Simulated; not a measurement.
# NaO2Rh, PBE: a self-consistent calculation at fixed positions

Program: an electronic-structure code (development build), plane waves with its own PAW datasets. The cell is a slab in vacuum. It was generated, and needn't be a real material.

## Input

Lengths are in Å, energies in eV and positions fractional. Keys for the starting density, mixing and convergence are left out.

```yaml
crystal:
  lattice:
    - [5.515211, 0.0, 0.0]
    - [0.07937, 3.079163, 0.0]
    - [0.0, 0.0, 15.316081]
  atoms:
    - { symbol: Na, position: [0.944495, 0.904676, 0.046935] }
    - { symbol: O, position: [0.556167, 0.918887, 0.111479] }
    - { symbol: O, position: [0.201871, 0.321603, 0.109171] }
    - { symbol: Rh, position: [0.449756, 0.333404, 0.036339] }
kpoints:
  mp_grid: { grid: [3, 6, 1], shift: [0.0, 0.5, 0.0] }
magnetization:
  spin_polarized: false
scf:
  occupations: { method: fermi_dirac }
  lower_state_search: "off"
hamiltonian:
  pseudopotentials: { kind: paw }
  xc: pbe
basis:
  ecutwfc: 420
```

## Result

- Free energy: -9018.6629 eV per cell, -2254.6657 eV per atom (its zero depends on the PAW datasets)
- Energy extrapolated to zero smearing: -9018.5843 eV per cell
- Valence electrons: 38
- k-points at the start of the run: 9
- Spin: not polarised

Electrons near each atom are the smooth valence density's integral over a sphere (radii in Å: Na 1.40, O 0.95, Rh 1.40). The spheres may overlap, only waves up to 11 Å⁻¹ are summed, and the values aren't ionic charges.

| Atom | Electrons |
|---|---|
| Na 1 | 8.42 |
| O 2 | 5.55 |
| O 3 | 5.59 |
| Rh 4 | 16.82 |

Long-wave Fourier components of the smooth valence density, as its integral over the cell times exp(-iG·r), in electrons:

| h k l | d, Å | Re | Im |
|---|---|---|---|
| 0 0 1 | 15.316 | 33.7 | -14.0 |
| 0 0 2 | 7.658 | 22.9 | -22.9 |
| 1 0 0 | 5.513 | -9.95 | -5.30 |
| 1 0 1 | 5.188 | -11.2 | -1.30 |
| 1 0 -1 | 5.188 | -6.52 | -7.58 |
| 0 0 3 | 5.105 | 10.5 | -24.5 |
| 1 0 2 | 4.474 | -9.65 | 2.57 |
| 1 0 -2 | 4.474 | -2.59 | -7.22 |
| 0 0 4 | 3.829 | 1.06 | -20.2 |
| 1 0 3 | 3.746 | -6.30 | 4.64 |
| 1 0 -3 | 3.746 | -0.02 | -4.79 |
| 1 0 4 | 3.145 | -2.86 | 4.39 |
| 1 0 -4 | 3.145 | 0.35 | -1.85 |
| 0 1 0 | 3.079 | 2.20 | -7.36 |

This state isn't known to be the ground state.
